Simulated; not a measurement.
# Ti2Cl2O2, LC-ωPBE: a self-consistent calculation at fixed positions

Program: an electronic-structure code (development build), plane waves with its own PAW datasets. The cell matches entry 1538554 of the Crystallography Open Database, at 1.023 times its volume per atom.

## Input

Lengths are in Å, energies in eV and positions fractional. Keys for the starting density, mixing and convergence are left out.

```yaml
crystal:
  lattice:
    - [3.818647, 0.0, 0.0]
    - [0.0, 3.405548, 0.0]
    - [0.0, 0.0, 8.090696]
  atoms:
    - { symbol: Ti, position: [0.0, 0.5, 0.122], spin: -1.0 }
    - { symbol: Ti, position: [0.5, 0.0, 0.878], spin: 1.0 }
    - { symbol: Cl, position: [0.0, 0.0, 0.32], spin: 0.0 }
    - { symbol: Cl, position: [0.5, 0.5, 0.68], spin: 0.0 }
    - { symbol: O, position: [0.0, 0.0, 0.935], spin: 0.0 }
    - { symbol: O, position: [0.5, 0.5, 0.065], spin: 0.0 }
kpoints:
  mp_grid: { grid: [5, 5, 3], shift: [0, 0, 0] }
magnetization:
  spin_polarized: true
scf:
  occupations: { method: fermi_dirac }
hamiltonian:
  pseudopotentials: { kind: paw }
  xc: lc_wpbe
basis:
  ecutwfc: 420
```

## Result

- Free energy: -8309.1156 eV per cell, -1384.8526 eV per atom (its zero depends on the PAW datasets)
- Energy extrapolated to zero smearing: -8309.1156 eV per cell
- Valence electrons: 50
- k-points at the start of the run: 18
- Spin: collinear
- Total spin moment of the cell: about 0.0 μB

Electrons near each atom are the smooth valence density's integral over a sphere (radii in Å: Ti 1.40, Cl 1.28, O 0.95). The spheres may overlap, only waves up to 11 Å⁻¹ are summed, and the values aren't ionic charges. The spin moments are the program's own, from other spheres that don't overlap.

| Atom | Electrons | Spin moment, μB |
|---|---|---|
| Ti 1 | 11.21 | -0.70 |
| Ti 2 | 11.21 | 0.70 |
| Cl 3 | 6.36 | -0.01 |
| Cl 4 | 6.36 | 0.01 |
| O 5 | 5.79 | -0.03 |
| O 6 | 5.79 | 0.03 |

Long-wave Fourier components of the smooth valence density, as its integral over the cell times exp(-iG·r), in electrons:

| h k l | d, Å | Re | Im |
|---|---|---|---|
| 0 0 1 | 8.091 | 20.9 | 0.00 |
| 0 0 2 | 4.045 | 1.59 | 0.00 |
| 1 0 1 | 3.453 | 0.00 | -14.7 |
| 1 0 -1 | 3.453 | 0.00 | 14.7 |
| 0 1 1 | 3.139 | 0.00 | 7.06 |
| 0 1 -1 | 3.139 | 0.00 | -7.06 |
| 1 0 2 | 2.777 | 0.00 | -2.53 |
| 1 0 -2 | 2.777 | 0.00 | 2.53 |
| 0 0 3 | 2.697 | -0.16 | 0.00 |
| 0 1 2 | 2.605 | 0.00 | 22.9 |
| 0 1 -2 | 2.605 | 0.00 | -22.9 |
| 1 1 0 | 2.542 | 0.82 | 0.00 |
| 1 -1 0 | 2.542 | 0.82 | 0.00 |
| 1 1 1 | 2.425 | -3.58 | 0.00 |

This state isn't known to be the ground state. A hybrid can settle in a wrong state on a partly filled d or f shell, so these values are doubtful.
